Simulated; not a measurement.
# Te2Ce4O4, r2SCAN: a self-consistent calculation at fixed positions

Program: an electronic-structure code (development build), plane waves with its own PAW datasets. The cell matches entry 1522146 of the Crystallography Open Database, at 0.979 times its volume per atom.

## Input

Lengths are in Å, energies in eV and positions fractional. Keys for the starting density, mixing and convergence are left out.

```yaml
crystal:
  lattice:
    - [-4.0527496, 4.0527496, 12.85517042]
    - [2.0263748, -2.0263748, 6.42758521]
    - [2.0263748, 2.0263748, -6.42758521]
  atoms:
    - { symbol: Te, position: [0.0, 0.0, 0.0] }
    - { symbol: Te, position: [0.5, 0.0, 0.0] }
    - { symbol: Ce, position: [0.17069, 0.34138, 0.0], spin: 1.0 }
    - { symbol: Ce, position: [0.67069, 0.34138, 0.0], spin: 1.0 }
    - { symbol: Ce, position: [0.32931, 0.65862, 0.0], spin: 1.0 }
    - { symbol: Ce, position: [0.82931, 0.65862, 0.0], spin: 1.0 }
    - { symbol: O, position: [0.125, 0.75, 0.5] }
    - { symbol: O, position: [0.625, 0.75, 0.5] }
    - { symbol: O, position: [0.375, 0.25, 0.5] }
    - { symbol: O, position: [0.875, 0.25, 0.5] }
kpoints:
  mp_grid: { grid: [3, 5, 6], shift: [0.0, 0.0, 0.0] }
magnetization:
  spin_polarized: true
scf:
  occupations: { method: fermi_dirac }
hamiltonian:
  pseudopotentials: { kind: paw }
  xc: r2scan
basis:
  ecutwfc: 500
```

## Result

- Free energy: -42644.5041 eV per cell, -4264.4504 eV per atom (its zero depends on the PAW datasets)
- Energy extrapolated to zero smearing: -42644.4634 eV per cell
- Valence electrons: 104
- k-points at the start of the run: 46 (the crystal's symmetry wasn't imposed)
- Spin: collinear
- Total spin moment of the cell: about 4.0 μB

Electrons near each atom are the smooth valence density's integral over a sphere (radii in Å: Te 1.40, Ce 1.40, O 0.95). The spheres may overlap, only waves up to 11 Å⁻¹ are summed, and the values aren't ionic charges. The spin moments are the program's own, from other spheres that don't overlap.

| Atom | Electrons | Spin moment, μB |
|---|---|---|
| Te 1 | 14.24 | -0.02 |
| Te 2 | 14.24 | -0.02 |
| Ce 3 | 9.38 | 0.91 |
| Ce 4 | 9.38 | 0.91 |
| Ce 5 | 9.38 | 0.91 |
| Ce 6 | 9.38 | 0.91 |
| O 7 | 5.76 | -0.02 |
| O 8 | 5.76 | -0.02 |
| O 9 | 5.76 | -0.02 |
| O 10 | 5.76 | -0.02 |

Long-wave Fourier components of the smooth valence density, as its integral over the cell times exp(-iG·r), in electrons:

| h k l | d, Å | Re | Im |
|---|---|---|---|
| 2 1 -1 | 6.428 | -10.1 | 0.00 |
| 0 1 0 | 3.865 | 8.88 | -0.01 |
| 0 1 -1 | 3.865 | 8.88 | 0.01 |
| 2 0 0 | 3.865 | 8.88 | -0.01 |
| 2 0 -1 | 3.865 | 8.88 | 0.01 |
| 4 2 -2 | 3.214 | 25.4 | 0.00 |
| 2 2 -2 | 2.944 | 36.3 | 0.01 |
| 2 2 -1 | 2.944 | 36.3 | -0.01 |
| 4 1 -2 | 2.944 | 36.3 | 0.00 |
| 4 1 -1 | 2.944 | 36.3 | 0.00 |
| 0 0 1 | 2.866 | 17.4 | -0.03 |
| 2 -1 0 | 2.866 | 17.4 | 0.00 |
| 0 2 -1 | 2.617 | 27.1 | 0.00 |
| 2 1 0 | 2.617 | 27.1 | 0.02 |

This state isn't known to be the ground state. An open f shell has many self-consistent states, and a run often ends in a higher one.
